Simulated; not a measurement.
# Ir8Mg4, PBE: a self-consistent calculation at fixed positions

Program: an electronic-structure code (development build), plane waves with its own PAW datasets. The cell is strained, with displaced atoms. It was generated, and needn't be a real material.

## Input

Lengths are in Å, energies in eV and positions fractional. Keys for the starting density, mixing and convergence are left out.

```yaml
crystal:
  lattice:
    - [5.138617, 0.013941, 0.010149]
    - [-2.557235, 4.447291, -0.003633]
    - [0.016464, 0.002701, 8.316218]
  atoms:
    - { symbol: Ir, position: [0.011796, 0.0068, 0.003675] }
    - { symbol: Ir, position: [0.003506, 0.017467, 0.488434] }
    - { symbol: Ir, position: [0.8381, 0.668684, 0.247759] }
    - { symbol: Ir, position: [0.171943, 0.823434, 0.747907] }
    - { symbol: Ir, position: [0.344143, 0.182868, 0.238782] }
    - { symbol: Ir, position: [0.154802, 0.334516, 0.758954] }
    - { symbol: Ir, position: [0.818478, 0.166355, 0.253093] }
    - { symbol: Ir, position: [0.661478, 0.819877, 0.761734] }
    - { symbol: Mg, position: [0.30798, 0.641273, 0.066902] }
    - { symbol: Mg, position: [0.640207, 0.312966, 0.56528] }
    - { symbol: Mg, position: [0.347271, 0.677862, 0.439943] }
    - { symbol: Mg, position: [0.654632, 0.326765, 0.934738] }
kpoints:
  mp_grid: { grid: [4, 4, 2], shift: [0.5, 0.5, 0.5] }
magnetization:
  spin_polarized: false
scf:
  occupations: { method: fermi_dirac }
  lower_state_search: "off"
hamiltonian:
  pseudopotentials: { kind: paw }
  xc: pbe
basis:
  ecutwfc: 420
```

## Result

- Free energy: -103180.4004 eV per cell, -8598.3667 eV per atom (its zero depends on the PAW datasets)
- Energy extrapolated to zero smearing: -103180.2473 eV per cell
- Valence electrons: 176
- k-points at the start of the run: 16
- Spin: not polarised

Electrons near each atom are the smooth valence density's integral over a sphere (radii in Å: Ir 1.40, Mg 1.40). The spheres may overlap, only waves up to 11 Å⁻¹ are summed, and the values aren't ionic charges.

| Atom | Electrons |
|---|---|
| Ir 1 | 16.36 |
| Ir 2 | 16.21 |
| Ir 3 | 16.33 |
| Ir 4 | 16.26 |
| Ir 5 | 16.38 |
| Ir 6 | 16.31 |
| Ir 7 | 16.36 |
| Ir 8 | 16.25 |
| Mg 9 | 9.06 |
| Mg 10 | 8.99 |
| Mg 11 | 9.00 |
| Mg 12 | 9.06 |

Long-wave Fourier components of the smooth valence density, as its integral over the cell times exp(-iG·r), in electrons:

| h k l | d, Å | Re | Im |
|---|---|---|---|
| 0 0 1 | 8.316 | 2.75 | -1.33 |
| 1 0 0 | 4.462 | 20.4 | -1.64 |
| 0 1 0 | 4.454 | 20.7 | -2.68 |
| 1 -1 0 | 4.441 | 21.2 | 0.81 |
| 0 0 2 | 4.158 | -28.3 | 2.07 |
| 1 0 1 | 3.938 | 13.0 | -2.11 |
| 0 1 1 | 3.928 | -13.6 | -1.51 |
| 0 1 -1 | 3.925 | 10.1 | 0.93 |
| 1 0 -1 | 3.925 | -9.99 | -0.73 |
| 1 -1 1 | 3.922 | -9.86 | -2.86 |
| 1 -1 -1 | 3.912 | 13.0 | 0.48 |
| 1 0 2 | 3.048 | -2.59 | -1.67 |
| 0 1 2 | 3.041 | 1.61 | -0.87 |
| 1 -1 2 | 3.040 | -1.68 | 2.07 |

This state isn't known to be the ground state.
